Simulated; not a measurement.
# RbHgN2O6, PBE: a self-consistent calculation at fixed positions

Program: an electronic-structure code (development build), plane waves with its own PAW datasets. The cell is a crystal's, with a point defect. It was generated, and needn't be a real material.

## Input

Lengths are in Å, energies in eV and positions fractional. Keys for the starting density, mixing and convergence are left out.

```yaml
crystal:
  lattice:
    - [5.598543, -0.004555, -0.035726]
    - [-0.004555, 5.500086, -0.037132]
    - [-0.035726, -0.037132, 5.611268]
  atoms:
    - { symbol: Rb, position: [0.004446, 0.008641, 0.002482] }
    - { symbol: Hg, position: [0.493091, 0.506868, 0.50298] }
    - { symbol: "N", position: [0.002517, 0.495767, 0.496381] }
    - { symbol: "N", position: [0.496915, 0.501736, 0.991379] }
    - { symbol: O, position: [0.99912, 0.249356, 0.496769] }
    - { symbol: O, position: [0.997196, 0.756487, 0.499892] }
    - { symbol: O, position: [0.49877, 0.007957, 0.242102] }
    - { symbol: O, position: [0.498044, 0.994203, 0.761697] }
    - { symbol: O, position: [0.236492, 0.493196, 0.995268] }
    - { symbol: O, position: [0.761269, 0.504176, 0.998689] }
kpoints:
  mp_grid: { grid: [3, 4, 3], shift: [0.0, 0.0, 0.5] }
magnetization:
  spin_polarized: false
scf:
  occupations: { method: fermi_dirac }
  lower_state_search: "off"
hamiltonian:
  pseudopotentials: { kind: paw }
  xc: pbe
total_charge: -1
basis:
  ecutwfc: 420
```

## Result

- Free energy: -21225.7189 eV per cell, -2122.5719 eV per atom (its zero depends on the PAW datasets)
- Energy extrapolated to zero smearing: -21225.4887 eV per cell
- Valence electrons: 76
- k-points at the start of the run: 19
- Spin: not polarised

Electrons near each atom are the smooth valence density's integral over a sphere (radii in Å: Rb 1.40, Hg 1.40, N 1.02, O 0.95). The spheres may overlap, only waves up to 11 Å⁻¹ are summed, and the values aren't ionic charges.

| Atom | Electrons |
|---|---|
| Rb 1 | 7.48 |
| Hg 2 | 18.40 |
| N 3 | 5.12 |
| N 4 | 4.78 |
| O 5 | 5.61 |
| O 6 | 5.49 |
| O 7 | 5.24 |
| O 8 | 5.24 |
| O 9 | 5.50 |
| O 10 | 5.47 |

Long-wave Fourier components of the smooth valence density, as its integral over the cell times exp(-iG·r), in electrons:

| h k l | d, Å | Re | Im |
|---|---|---|---|
| 0 0 1 | 5.611 | -9.54 | 0.43 |
| 1 0 0 | 5.598 | -9.88 | -1.07 |
| 0 1 0 | 5.500 | -18.1 | 0.15 |
| 1 0 -1 | 3.988 | 3.30 | 1.15 |
| 0 1 -1 | 3.954 | 11.5 | -0.22 |
| 1 0 1 | 3.938 | 3.53 | -0.37 |
| 1 -1 0 | 3.927 | 10.0 | 1.54 |
| 1 1 0 | 3.920 | 9.26 | -0.47 |
| 0 1 1 | 3.901 | 10.3 | -1.56 |
| 1 1 -1 | 3.241 | -4.14 | -0.83 |
| 1 -1 1 | 3.218 | -3.74 | -0.63 |
| 1 -1 -1 | 3.216 | -2.93 | -1.52 |
| 1 1 1 | 3.186 | -3.67 | 0.05 |
| 0 0 2 | 2.805 | 29.2 | 0.59 |

This state isn't known to be the ground state.
